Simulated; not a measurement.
# Os2F6, PBE: a self-consistent calculation at fixed positions

Program: an electronic-structure code (development build), plane waves with its own PAW datasets. The cell is a known structure type with other elements put in, then strained and with its atoms displaced. It was generated, and needn't be a real material.

## Input

Lengths are in Å, energies in eV and positions fractional. Keys for the starting density, mixing and convergence are left out.

```yaml
crystal:
  lattice:
    - [-0.083513, -2.757227, 3.987293]
    - [2.306208, -1.590704, -4.01633]
    - [3.001266, 1.559695, 3.884383]
  atoms:
    - { symbol: Os, position: [0.013462, 0.99368, 0.988632] }
    - { symbol: Os, position: [0.510871, 0.530192, 0.491358] }
    - { symbol: F, position: [0.419761, 0.916703, 0.793748] }
    - { symbol: F, position: [0.045823, 0.232151, 0.758355] }
    - { symbol: F, position: [0.758956, 0.597219, 0.767973] }
    - { symbol: F, position: [0.572392, 0.100389, 0.280616] }
    - { symbol: F, position: [0.903144, 0.754897, 0.246893] }
    - { symbol: F, position: [0.221144, 0.403287, 0.217225] }
kpoints:
  mp_grid: { grid: [5, 5, 4], shift: [0.5, 0.5, 0.5] }
magnetization:
  spin_polarized: false
scf:
  occupations: { method: fermi_dirac }
  lower_state_search: "off"
hamiltonian:
  pseudopotentials: { kind: paw }
  xc: pbe
basis:
  ecutwfc: 420
```

## Result

- Free energy: -27610.2865 eV per cell, -3451.2858 eV per atom (its zero depends on the PAW datasets)
- Energy extrapolated to zero smearing: -27610.1718 eV per cell
- Valence electrons: 74
- k-points at the start of the run: 50
- Spin: not polarised

Electrons near each atom are the smooth valence density's integral over a sphere (radii in Å: Os 1.40, F 0.96). The spheres may overlap, only waves up to 11 Å⁻¹ are summed, and the values aren't ionic charges.

| Atom | Electrons |
|---|---|
| Os 1 | 15.88 |
| Os 2 | 15.17 |
| F 3 | 6.81 |
| F 4 | 6.76 |
| F 5 | 6.81 |
| F 6 | 6.73 |
| F 7 | 6.88 |
| F 8 | 6.82 |

Long-wave Fourier components of the smooth valence density, as its integral over the cell times exp(-iG·r), in electrons:

| h k l | d, Å | Re | Im |
|---|---|---|---|
| 0 0 1 | 4.434 | 2.85 | 0.17 |
| 0 1 0 | 4.067 | 1.28 | 2.04 |
| 1 0 0 | 4.037 | 1.39 | 1.39 |
| 1 -1 1 | 3.967 | -0.35 | -2.04 |
| 1 -1 0 | 3.630 | 20.5 | 0.12 |
| 0 1 -1 | 3.549 | 20.5 | -2.51 |
| 1 0 1 | 3.515 | 19.6 | -1.69 |
| 0 1 1 | 2.642 | 13.8 | 1.18 |
| 1 0 -1 | 2.640 | 16.9 | -4.07 |
| 1 -1 2 | 2.557 | 16.8 | -2.53 |
| 1 -2 1 | 2.447 | -3.50 | 1.56 |
| 1 1 0 | 2.441 | -0.32 | -3.13 |
| 2 -1 1 | 2.422 | 4.06 | -1.47 |
| 1 -1 -1 | 2.295 | 1.08 | -0.61 |

This state isn't known to be the ground state.
